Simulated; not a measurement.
# RhLu, PBE with spin-orbit coupling: a self-consistent calculation at fixed positions

Program: an electronic-structure code (development build), plane waves with its own PAW datasets. The cell is a known structure type with other elements put in, at an estimated volume. It was generated, and needn't be a real material.

## Input

Lengths are in Å, energies in eV and positions fractional. Keys for the starting density, mixing and convergence are left out.

```yaml
crystal:
  lattice:
    - [3.374056, 0.0, 0.0]
    - [0.0, 3.374056, 0.0]
    - [0.0, 0.0, 3.374056]
  atoms:
    - { symbol: Rh, position: [0.5, 0.5, 0.5] }
    - { symbol: Lu, position: [0.0, 0.0, 0.0] }
kpoints:
  mp_grid: { grid: [5, 5, 5], shift: [0.5, 0.5, 0.5] }
magnetization:
  noncollinear: true
  spin_orbit: true
scf:
  occupations: { method: fermi_dirac, width: 0.0294 }
hamiltonian:
  pseudopotentials: { kind: paw_fr }
  xc: pbe
basis:
  ecutwfc: 420
```

## Result

- Free energy: -21155.9725 eV per cell, -10577.9863 eV per atom (its zero depends on the PAW datasets)
- Energy extrapolated to zero smearing: -21155.9689 eV per cell
- Valence electrons: 42
- k-points at the start of the run: 10
- Spin: spinor wavefunctions, with every site's spin moment under 0.01 μB

Electrons near each atom are the smooth valence density's integral over a sphere (radii in Å: Rh 1.40, Lu 1.40). The spheres may overlap, only waves up to 11 Å⁻¹ are summed, and the values aren't ionic charges.

| Atom | Electrons |
|---|---|
| Rh 1 | 16.22 |
| Lu 2 | 23.00 |

Long-wave Fourier components of the smooth valence density, as its integral over the cell times exp(-iG·r), in electrons:

| h k l | d, Å | Re | Im |
|---|---|---|---|
| 0 0 1 | 3.374 | 6.58 | 0.00 |
| 0 1 0 | 3.374 | 6.58 | 0.00 |
| 1 0 0 | 3.374 | 6.58 | 0.00 |
| 0 1 1 | 2.386 | 23.2 | 0.00 |
| 0 1 -1 | 2.386 | 23.2 | 0.00 |
| 1 0 1 | 2.386 | 23.2 | 0.00 |
| 1 0 -1 | 2.386 | 23.2 | 0.00 |
| 1 1 0 | 2.386 | 23.2 | 0.00 |
| 1 -1 0 | 2.386 | 23.2 | 0.00 |
| 1 1 1 | 1.948 | 5.89 | 0.00 |
| 1 1 -1 | 1.948 | 5.89 | 0.00 |
| 1 -1 1 | 1.948 | 5.89 | 0.00 |
| 1 -1 -1 | 1.948 | 5.89 | 0.00 |
| 0 0 2 | 1.687 | 15.1 | 0.00 |

This state isn't known to be the ground state.
